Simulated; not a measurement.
# BSe2Cu2, r2SCAN0: a self-consistent calculation at fixed positions

Program: an electronic-structure code (development build), plane waves with its own PAW datasets. The cell is a known structure type with other elements put in, then strained and with its atoms displaced. It was generated, and needn't be a real material.

## Input

Lengths are in Å, energies in eV and positions fractional. Keys for the starting density, mixing and convergence are left out.

```yaml
crystal:
  lattice:
    - [0.00229, 3.629819, 0.006706]
    - [3.63236, 0.00229, -0.000228]
    - [1.817697, 1.805112, -5.9322]
  atoms:
    - { symbol: B, position: [0.004832, 0.004392, 0.00114] }
    - { symbol: Se, position: [0.361455, 0.343697, 0.275097] }
    - { symbol: Se, position: [0.648917, 0.63929, 0.718146] }
    - { symbol: Cu, position: [0.749639, 0.260478, 0.492476], spin: 1.0 }
    - { symbol: Cu, position: [0.254632, 0.760518, 0.49959], spin: 1.0 }
kpoints:
  mp_grid: { grid: [3, 3, 2], shift: [0, 0, 0] }
magnetization:
  spin_polarized: true
scf:
  occupations: { method: fermi_dirac }
hamiltonian:
  pseudopotentials: { kind: paw }
  xc: r2scan0
basis:
  ecutwfc: 500
```

## Result

The hybrid ran on the mesh above. Its free energy and density were then corrected to a 5×5×3 mesh, by adding the change that an r2SCAN run showed between the two meshes.

- Free energy: -24364.1336 eV per cell, -4872.8267 eV per atom (its zero depends on the PAW datasets)
- Valence electrons: 73
- k-points at the start of the run: 10
- Spin: collinear, with every site's spin moment under 0.01 μB

Electrons near each atom are the smooth valence density's integral over a sphere (radii in Å: B 1.15, Se 1.40, Cu 1.40). The spheres may overlap, only waves up to 11 Å⁻¹ are summed, and the values aren't ionic charges.

| Atom | Electrons |
|---|---|
| B 1 | 1.84 |
| Se 2 | 15.52 |
| Se 3 | 15.49 |
| Cu 4 | 19.53 |
| Cu 5 | 19.55 |

Long-wave Fourier components of the smooth valence density, as its integral over the cell times exp(-iG·r), in electrons:

| h k l | d, Å | Re | Im |
|---|---|---|---|
| 0 0 1 | 5.935 | -37.9 | -1.00 |
| 1 0 0 | 3.475 | -13.8 | 0.45 |
| 0 1 1 | 3.474 | -15.4 | -1.22 |
| 0 1 0 | 3.473 | -12.8 | -0.79 |
| 1 0 1 | 3.468 | -13.2 | 0.14 |
| 0 0 2 | 2.968 | 9.87 | 0.57 |
| 1 0 -1 | 2.680 | 18.4 | -0.97 |
| 0 1 2 | 2.676 | 18.9 | 1.57 |
| 0 1 -1 | 2.676 | 19.4 | 0.52 |
| 1 0 2 | 2.670 | 16.3 | 0.07 |
| 1 1 1 | 2.569 | -6.82 | 2.26 |
| 1 -1 0 | 2.566 | -6.85 | -3.12 |
| 1 1 0 | 2.360 | 21.6 | -2.19 |
| 1 -1 -1 | 2.358 | 23.6 | 1.03 |

This state isn't known to be the ground state.
